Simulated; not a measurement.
# O2Gd2F2, r2SCAN +U: a self-consistent calculation at fixed positions

Program: an electronic-structure code (development build), plane waves with its own PAW datasets. The cell is a known structure type with other elements put in, at an estimated volume. It was generated, and needn't be a real material.

## Input

Lengths are in Å, energies in eV and positions fractional. Keys for the starting density, mixing and convergence are left out.

```yaml
crystal:
  lattice:
    - [1.963877, 3.401525, 0.0]
    - [-1.963877, 3.401525, 0.0]
    - [0.0, -2.267684, 6.505657]
  atoms:
    - { symbol: O, position: [0.1218, 0.1218, 0.3654], spin: 0.0 }
    - { symbol: O, position: [0.8782, 0.8782, 0.6346], spin: 0.0 }
    - { symbol: Gd, position: [0.2424, 0.2424, 0.7272], spin: 7.0 }
    - { symbol: Gd, position: [0.7576, 0.7576, 0.2728], spin: -7.0 }
    - { symbol: F, position: [0.3701, 0.3701, 0.1103], spin: 0.0 }
    - { symbol: F, position: [0.6299, 0.6299, 0.8897], spin: 0.0 }
kpoints:
  mp_grid: { grid: [5, 5, 3], shift: [0.0, 0.0, 0.0] }
magnetization:
  spin_polarized: true
scf:
  occupations: { method: fermi_dirac, width: 0.0292 }
hamiltonian:
  pseudopotentials: { kind: paw }
  xc: r2scan
  hubbard:
    projectors: all-electron-ortho-atomic
    sites: [{ species: Gd, l: f, u_eff: 4.81 }]
    double_counting: amf
basis:
  ecutwfc: 500
```

## Result

- Free energy: -21469.6759 eV per cell, -3578.2793 eV per atom (its zero depends on the PAW datasets)
- Energy extrapolated to zero smearing: -21469.6759 eV per cell
- Valence electrons: 62
- k-points at the start of the run: 38 (the crystal's symmetry wasn't imposed)
- Spin: collinear
- Total spin moment of the cell: about 0.0 μB

Electrons near each atom are the smooth valence density's integral over a sphere (radii in Å: O 0.95, Gd 1.40, F 0.96). The spheres may overlap, only waves up to 11 Å⁻¹ are summed, and the values aren't ionic charges. The spin moments are the program's own, from other spheres that don't overlap.

| Atom | Electrons | Spin moment, μB |
|---|---|---|
| O 1 | 5.74 | 0.00 |
| O 2 | 5.74 | 0.00 |
| Gd 3 | 15.63 | 0.98 |
| Gd 4 | 15.63 | -0.98 |
| F 5 | 6.76 | 0.00 |
| F 6 | 6.76 | 0.00 |

Long-wave Fourier components of the smooth valence density, as its integral over the cell times exp(-iG·r), in electrons:

| h k l | d, Å | Re | Im |
|---|---|---|---|
| 0 0 1 | 6.506 | -1.81 | 0.00 |
| 0 1 0 | 3.351 | 0.25 | 0.00 |
| 1 0 0 | 3.351 | 0.25 | 0.00 |
| 1 1 -1 | 3.351 | 0.25 | 0.00 |
| 0 0 2 | 3.253 | -20.4 | 0.00 |
| 0 1 -1 | 3.212 | -22.2 | 0.00 |
| 1 0 -1 | 3.212 | -22.2 | 0.00 |
| 1 1 0 | 3.212 | -22.2 | 0.00 |
| 0 1 1 | 2.790 | -0.16 | 0.00 |
| 1 0 1 | 2.790 | -0.16 | 0.00 |
| 1 1 -2 | 2.790 | -0.16 | 0.00 |
| 0 1 -2 | 2.564 | 3.86 | 0.00 |
| 1 0 -2 | 2.564 | 3.86 | 0.00 |
| 1 1 1 | 2.564 | 3.86 | 0.00 |

This state isn't known to be the ground state.
